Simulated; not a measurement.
# Ag3Tb3Ge3, PBE: a self-consistent calculation at fixed positions

Program: an electronic-structure code (development build), plane waves with its own PAW datasets. The cell is strained, with displaced atoms. It was generated, and needn't be a real material.

## Input

Lengths are in Å, energies in eV and positions fractional. Keys for the starting density, mixing and convergence are left out.

```yaml
crystal:
  lattice:
    - [6.918025, -0.132292, 0.017939]
    - [-3.57358, 6.166234, -0.072111]
    - [0.010383, -0.042198, 4.122044]
  atoms:
    - { symbol: Ag, position: [0.996931, 0.99765, 0.029913] }
    - { symbol: Tb, position: [0.593336, 0.011915, 0.99134] }
    - { symbol: Tb, position: [0.402424, 0.397648, 0.005106] }
    - { symbol: Tb, position: [0.99971, 0.587401, 0.007471] }
    - { symbol: Ge, position: [0.240807, 0.986358, 0.53558] }
    - { symbol: Ge, position: [0.748151, 0.738581, 0.497405] }
    - { symbol: Ge, position: [0.989591, 0.242172, 0.488151] }
    - { symbol: Ag, position: [0.331122, 0.659739, 0.510669] }
    - { symbol: Ag, position: [0.66439, 0.339333, 0.498535] }
kpoints:
  mp_grid: { grid: [3, 3, 5], shift: [0.5, 0.5, 0.0] }
magnetization:
  spin_polarized: false
scf:
  occupations: { method: fermi_dirac }
  lower_state_search: "off"
hamiltonian:
  pseudopotentials: { kind: paw }
  xc: pbe
basis:
  ecutwfc: 420
```

## Result

- Free energy: -65475.5130 eV per cell, -7275.0570 eV per atom (its zero depends on the PAW datasets)
- Energy extrapolated to zero smearing: -65474.2909 eV per cell
- Valence electrons: 156
- k-points at the start of the run: 23
- Spin: not polarised

Electrons near each atom are the smooth valence density's integral over a sphere (radii in Å: Ag 1.40, Tb 1.40, Ge 1.40). The spheres may overlap, only waves up to 11 Å⁻¹ are summed, and the values aren't ionic charges.

| Atom | Electrons |
|---|---|
| Ag 1 | 18.40 |
| Tb 2 | 16.98 |
| Tb 3 | 17.02 |
| Tb 4 | 17.02 |
| Ge 5 | 13.00 |
| Ge 6 | 13.01 |
| Ge 7 | 13.02 |
| Ag 8 | 18.37 |
| Ag 9 | 18.41 |

Long-wave Fourier components of the smooth valence density, as its integral over the cell times exp(-iG·r), in electrons:

| h k l | d, Å | Re | Im |
|---|---|---|---|
| 1 -1 0 | 6.114 | 1.29 | -1.90 |
| 0 1 0 | 6.096 | 0.26 | -1.26 |
| 1 0 0 | 5.919 | 2.42 | 0.59 |
| 0 0 1 | 4.121 | -6.19 | -0.81 |
| 1 -2 0 | 3.563 | 12.7 | 4.83 |
| 2 -1 0 | 3.457 | 14.8 | -3.73 |
| 0 1 -1 | 3.447 | 11.5 | -3.41 |
| 1 1 0 | 3.447 | 16.5 | 6.16 |
| 1 -1 1 | 3.440 | 8.65 | -3.91 |
| 1 -1 -1 | 3.395 | 5.62 | 3.46 |
| 1 0 -1 | 3.392 | 5.24 | 3.66 |
| 0 1 1 | 3.382 | 8.39 | -1.73 |
| 1 0 1 | 3.373 | 10.9 | -5.18 |
| 2 -2 0 | 3.057 | 11.6 | -1.40 |

This state isn't known to be the ground state.
